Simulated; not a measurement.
# Nb2MnBa3O9, a composed functional +U: a self-consistent calculation at fixed positions

Program: an electronic-structure code (development build), plane waves with its own PAW datasets. The cell is strained, with displaced atoms. It was generated, and needn't be a real material.

## Input

Lengths are in Å, energies in eV and positions fractional. Keys for the starting density, mixing and convergence are left out.

```yaml
crystal:
  lattice:
    - [2.95968, 5.003128, 0.025498]
    - [-3.009601, 5.031955, -0.109202]
    - [0.165548, -0.059395, 7.257337]
  atoms:
    - { symbol: Nb, position: [0.335389, 0.33706, 0.179391] }
    - { symbol: Nb, position: [0.681835, 0.674785, 0.817188] }
    - { symbol: Mn, position: [0.992322, 0.992455, 0.489217] }
    - { symbol: Ba, position: [0.010826, 0.998301, 0.994395] }
    - { symbol: Ba, position: [0.326259, 0.33892, 0.666035] }
    - { symbol: Ba, position: [0.669395, 0.666362, 0.334055] }
    - { symbol: O, position: [0.503898, 0.493304, 0.006049] }
    - { symbol: O, position: [0.028638, 0.493102, 0.987955] }
    - { symbol: O, position: [0.490659, 0.005573, 0.004748] }
    - { symbol: O, position: [0.161377, 0.181102, 0.328478] }
    - { symbol: O, position: [0.624723, 0.193425, 0.316052] }
    - { symbol: O, position: [0.17362, 0.650179, 0.324164] }
    - { symbol: O, position: [0.364479, 0.812842, 0.681677] }
    - { symbol: O, position: [0.83558, 0.815496, 0.680591] }
    - { symbol: O, position: [0.855829, 0.330477, 0.67831] }
kpoints:
  mp_grid: { grid: [4, 4, 3], shift: [0.5, 0.0, 0.0] }
magnetization:
  spin_polarized: false
scf:
  occupations: { method: fermi_dirac }
  lower_state_search: "off"
hamiltonian:
  pseudopotentials: { kind: paw }
  xc: { exchange: rpbe, correlation: pbe }
  hubbard:
    projectors: all-electron-ortho-atomic
    sites:
      - { species: Mn, l: d, u_eff: 2.57 }
      - { species: Nb, l: d, u_eff: 2.3 }
basis:
  ecutwfc: 420
```

## Result

- Free energy: -36030.6611 eV per cell, -2402.0441 eV per atom (its zero depends on the PAW datasets)
- Energy extrapolated to zero smearing: -36030.6024 eV per cell
- Valence electrons: 125
- k-points at the start of the run: 24
- Spin: not polarised

Electrons near each atom are the smooth valence density's integral over a sphere (radii in Å: Nb 1.40, Mn 1.40, Ba 1.40, O 0.95). The spheres may overlap, only waves up to 11 Å⁻¹ are summed, and the values aren't ionic charges.

| Atom | Electrons |
|---|---|
| Nb 1 | 12.25 |
| Nb 2 | 12.03 |
| Mn 3 | 14.20 |
| Ba 4 | 7.38 |
| Ba 5 | 7.39 |
| Ba 6 | 7.37 |
| O 7 | 5.69 |
| O 8 | 5.70 |
| O 9 | 5.72 |
| O 10 | 5.69 |
| O 11 | 5.79 |
| O 12 | 5.75 |
| O 13 | 5.70 |
| O 14 | 5.80 |
| O 15 | 5.68 |

Eigenvalues of the Hubbard occupation matrices (for one spin):

- Nb 1 4d: 0.30 0.31 0.31 0.34 0.36
- Nb 2 4d: 0.30 0.31 0.31 0.35 0.35
- Mn 3 3d: 0.11 0.18 0.56 0.97 0.97

Long-wave Fourier components of the smooth valence density, as its integral over the cell times exp(-iG·r), in electrons:

| h k l | d, Å | Re | Im |
|---|---|---|---|
| 0 0 1 | 7.251 | -2.07 | -0.37 |
| 0 1 0 | 5.148 | 0.10 | -0.01 |
| 1 0 0 | 5.106 | 2.62 | -1.44 |
| 1 1 0 | 5.017 | -0.35 | 2.29 |
| 0 1 -1 | 4.295 | 1.79 | -0.83 |
| 1 0 1 | 4.236 | -29.3 | 0.61 |
| 1 1 -1 | 4.157 | -28.7 | 2.72 |
| 1 0 -1 | 4.116 | -0.24 | -3.28 |
| 0 1 1 | 4.107 | -28.8 | -0.98 |
| 1 1 1 | 4.095 | 0.62 | -2.56 |
| 0 0 2 | 3.626 | -2.61 | 2.09 |
| 0 1 -2 | 3.033 | 21.1 | -1.60 |
| 1 0 2 | 3.000 | 6.12 | 1.87 |
| 1 -1 0 | 2.982 | 20.8 | 0.94 |

This state isn't known to be the ground state.
